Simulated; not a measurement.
# Sc2Te4, r2SCAN with spin-orbit coupling: a self-consistent calculation at fixed positions

Program: an electronic-structure code (development build), plane waves with its own PAW datasets. The cell is a known structure type with other elements put in, at an estimated volume. It was generated, and needn't be a real material.

## Input

Lengths are in Å, energies in eV and positions fractional. Keys for the starting density, mixing and convergence are left out.

```yaml
crystal:
  lattice:
    - [1.809833, 3.134721, 0.0]
    - [-1.809833, 3.134721, 0.0]
    - [0.0, 0.0, 14.3766]
  atoms:
    - { symbol: Sc, position: [0.33333, 0.33334, 0.25] }
    - { symbol: Sc, position: [0.66666, 0.66667, 0.75] }
    - { symbol: Te, position: [0.33333, 0.33334, 0.621] }
    - { symbol: Te, position: [0.66666, 0.66667, 0.121] }
    - { symbol: Te, position: [0.33333, 0.33334, 0.879] }
    - { symbol: Te, position: [0.66667, 0.66667, 0.379] }
kpoints:
  mp_grid: { grid: [6, 6, 2], shift: [0.0, 0.0, 0.5] }
magnetization:
  noncollinear: true
  spin_orbit: true
scf:
  occupations: { method: fermi_dirac }
hamiltonian:
  pseudopotentials: { kind: paw_fr }
  xc: r2scan
basis:
  ecutwfc: 500
```

## Result

- Free energy: -32218.1278 eV per cell, -5369.6880 eV per atom (its zero depends on the PAW datasets)
- Energy extrapolated to zero smearing: -32218.0513 eV per cell
- Valence electrons: 86
- k-points at the start of the run: 7
- Spin: spinor wavefunctions, with every site's spin moment under 0.01 μB

Electrons near each atom are the smooth valence density's integral over a sphere (radii in Å: Sc 1.40, Te 1.40). The spheres may overlap, only waves up to 11 Å⁻¹ are summed, and the values aren't ionic charges.

| Atom | Electrons |
|---|---|
| Sc 1 | 9.74 |
| Sc 2 | 9.74 |
| Te 3 | 14.22 |
| Te 4 | 14.22 |
| Te 5 | 14.22 |
| Te 6 | 14.22 |

Long-wave Fourier components of the smooth valence density, as its integral over the cell times exp(-iG·r), in electrons:

| h k l | d, Å | Re | Im |
|---|---|---|---|
| 0 0 2 | 7.188 | -16.5 | 0.00 |
| 0 0 4 | 3.594 | -28.7 | 0.00 |
| 0 1 0 | 3.135 | -26.3 | 0.00 |
| 1 0 0 | 3.135 | -26.3 | 0.00 |
| 1 1 0 | 3.135 | -26.3 | 0.00 |
| 0 1 1 | 3.063 | 11.8 | 0.00 |
| 0 1 -1 | 3.063 | -11.8 | 0.00 |
| 1 0 1 | 3.063 | 11.8 | 0.00 |
| 1 0 -1 | 3.063 | -11.8 | 0.00 |
| 1 1 1 | 3.063 | -11.8 | 0.00 |
| 1 1 -1 | 3.063 | 11.8 | 0.00 |
| 0 1 2 | 2.873 | 5.31 | 0.00 |
| 0 1 -2 | 2.873 | 5.31 | 0.00 |
| 1 0 2 | 2.873 | 5.31 | 0.00 |

This state isn't known to be the ground state.
